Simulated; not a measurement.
# O8Cr2Sb2, a composed functional: a self-consistent calculation at fixed positions

Program: an electronic-structure code (development build), plane waves with its own PAW datasets. The cell is a known structure type with other elements put in, at an estimated volume. It was generated, and needn't be a real material.

## Input

Lengths are in Å, energies in eV and positions fractional. Keys for the starting density, mixing and convergence are left out.

```yaml
crystal:
  lattice:
    - [0.0, 5.94127543, 0.0]
    - [5.53505053, -2.97063722, 0.0]
    - [1.916535, 0.0, -4.67996807]
  atoms:
    - { symbol: O, position: [0.1888, 0.1964, 0.968] }
    - { symbol: O, position: [0.9924, 0.8036, 0.532] }
    - { symbol: O, position: [0.8112, 0.8036, 0.032] }
    - { symbol: O, position: [0.0076, 0.1964, 0.468] }
    - { symbol: O, position: [0.4782, 0.2282, 0.5312] }
    - { symbol: O, position: [0.25, 0.7718, 0.9688] }
    - { symbol: O, position: [0.5218, 0.7718, 0.4688] }
    - { symbol: O, position: [0.75, 0.2282, 0.0312] }
    - { symbol: Cr, position: [0.18801, 0.0, 0.75], spin: 3.0 }
    - { symbol: Cr, position: [0.81199, 0.0, 0.25], spin: 3.0 }
    - { symbol: Sb, position: [0.5, 0.5, 0.0] }
    - { symbol: Sb, position: [0.0, 0.5, 0.5] }
kpoints:
  mp_grid: { grid: [4, 4, 4], shift: [0.0, 0.5, 0.0] }
magnetization:
  spin_polarized: true
scf:
  occupations: { method: fermi_dirac, width: 0.0219 }
hamiltonian:
  pseudopotentials: { kind: paw }
  xc:
    exchange: { pbe: { weight: 1.0, kappa: 0.968, mu: 0.1141 } }
    correlation: { pbe: 1.0 }
basis:
  ecutwfc: 420
```

## Result

- Free energy: -23931.2630 eV per cell, -1994.2719 eV per atom (its zero depends on the PAW datasets)
- Energy extrapolated to zero smearing: -23931.2584 eV per cell
- Valence electrons: 106
- k-points at the start of the run: 22
- Spin: collinear
- Total spin moment of the cell: about 2.0 μB

Electrons near each atom are the smooth valence density's integral over a sphere (radii in Å: O 0.95, Cr 1.40, Sb 1.40). The spheres may overlap, only waves up to 11 Å⁻¹ are summed, and the values aren't ionic charges. The spin moments are the program's own, from other spheres that don't overlap.

| Atom | Electrons | Spin moment, μB |
|---|---|---|
| O 1 | 5.69 | -0.05 |
| O 2 | 5.69 | -0.05 |
| O 3 | 5.69 | -0.05 |
| O 4 | 5.69 | -0.05 |
| O 5 | 5.59 | -0.03 |
| O 6 | 5.59 | -0.03 |
| O 7 | 5.59 | -0.03 |
| O 8 | 5.59 | -0.03 |
| Cr 9 | 15.24 | 0.77 |
| Cr 10 | 15.24 | 0.77 |
| Sb 11 | 13.02 | 0.01 |
| Sb 12 | 13.02 | 0.01 |

Long-wave Fourier components of the smooth valence density, as its integral over the cell times exp(-iG·r), in electrons:

| h k l | d, Å | Re | Im |
|---|---|---|---|
| 1 0 0 | 5.139 | 13.1 | 0.00 |
| 1 -1 0 | 5.139 | 13.1 | 0.00 |
| 0 1 0 | 5.122 | 9.98 | 0.00 |
| 1 0 1 | 3.843 | 6.38 | 0.00 |
| 1 -1 -1 | 3.843 | -6.38 | 0.00 |
| 1 0 -1 | 3.173 | -36.1 | 0.00 |
| 1 -1 1 | 3.173 | 36.1 | 0.00 |
| 1 1 1 | 2.984 | 34.2 | 0.00 |
| 1 -2 -1 | 2.984 | -34.2 | 0.00 |
| 2 -1 0 | 2.971 | -25.5 | 0.00 |
| 1 1 0 | 2.961 | 8.91 | 0.00 |
| 1 -2 0 | 2.961 | 8.91 | 0.00 |
| 2 0 0 | 2.570 | 5.51 | 0.00 |
| 2 -2 0 | 2.570 | 5.51 | 0.00 |

This state isn't known to be the ground state.
